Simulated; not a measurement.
# PbLa2, HSE06: a self-consistent calculation at fixed positions

Program: an electronic-structure code (development build), plane waves with its own PAW datasets. The system is an isolated atom, molecule or cluster in a periodic box.

## Input

Lengths are in Å, energies in eV and positions fractional. Keys for the starting density, mixing and convergence are left out.

```yaml
crystal:
  lattice:
    - [10.886552, 0.0, 0.0]
    - [0.0, 11.61401, 0.0]
    - [0.0, 0.0, 11.491867]
  atoms:
    - { symbol: Pb, position: [0.404655348, 0.365850686, 0.549803941] }
    - { symbol: La, position: [0.609702543, 0.495204591, 0.369739186] }
    - { symbol: La, position: [0.390297457, 0.634149314, 0.630260814] }
kpoints:
  mp_grid: { grid: [1, 1, 1], shift: [0, 0, 0] }
magnetization:
  spin_polarized: false
scf:
  occupations: { method: fermi_dirac }
hamiltonian:
  pseudopotentials: { kind: paw }
  xc: hse06
basis:
  ecutwfc: 420
```

## Result

- Free energy: -24412.6074 eV per cell, -8137.5358 eV per atom (its zero depends on the PAW datasets)
- Valence electrons: 36
- k-points at the start of the run: 1
- Spin: not polarised

Electrons near each atom are the smooth valence density's integral over a sphere (radii in Å: Pb 1.40, La 1.40). The spheres may overlap, only waves up to 11 Å⁻¹ are summed, and the values aren't ionic charges.

| Atom | Electrons |
|---|---|
| Pb 1 | 11.97 |
| La 2 | 8.04 |
| La 3 | 8.06 |

Long-wave Fourier components of the smooth valence density, as its integral over the cell times exp(-iG·r), in electrons:

| h k l | d, Å | Re | Im |
|---|---|---|---|
| 0 1 0 | 11.614 | -25.6 | -3.13 |
| 0 0 1 | 11.492 | -26.6 | 4.18 |
| 1 0 0 | 10.887 | -26.4 | -7.63 |
| 0 1 1 | 8.169 | 16.7 | 4.06 |
| 0 1 -1 | 8.169 | 20.7 | 5.19 |
| 1 1 0 | 7.943 | 17.6 | 5.96 |
| 1 -1 0 | 7.943 | 19.9 | 0.15 |
| 1 0 1 | 7.903 | 30.3 | 3.62 |
| 1 0 -1 | 7.903 | 9.54 | 10.0 |
| 1 1 1 | 6.534 | -18.2 | -5.43 |
| 1 1 -1 | 6.534 | -5.33 | -8.84 |
| 1 -1 1 | 6.534 | -25.1 | 0.08 |
| 1 -1 -1 | 6.534 | -7.17 | 1.20 |
| 0 2 0 | 5.807 | 5.77 | 4.36 |

This state isn't known to be the ground state.
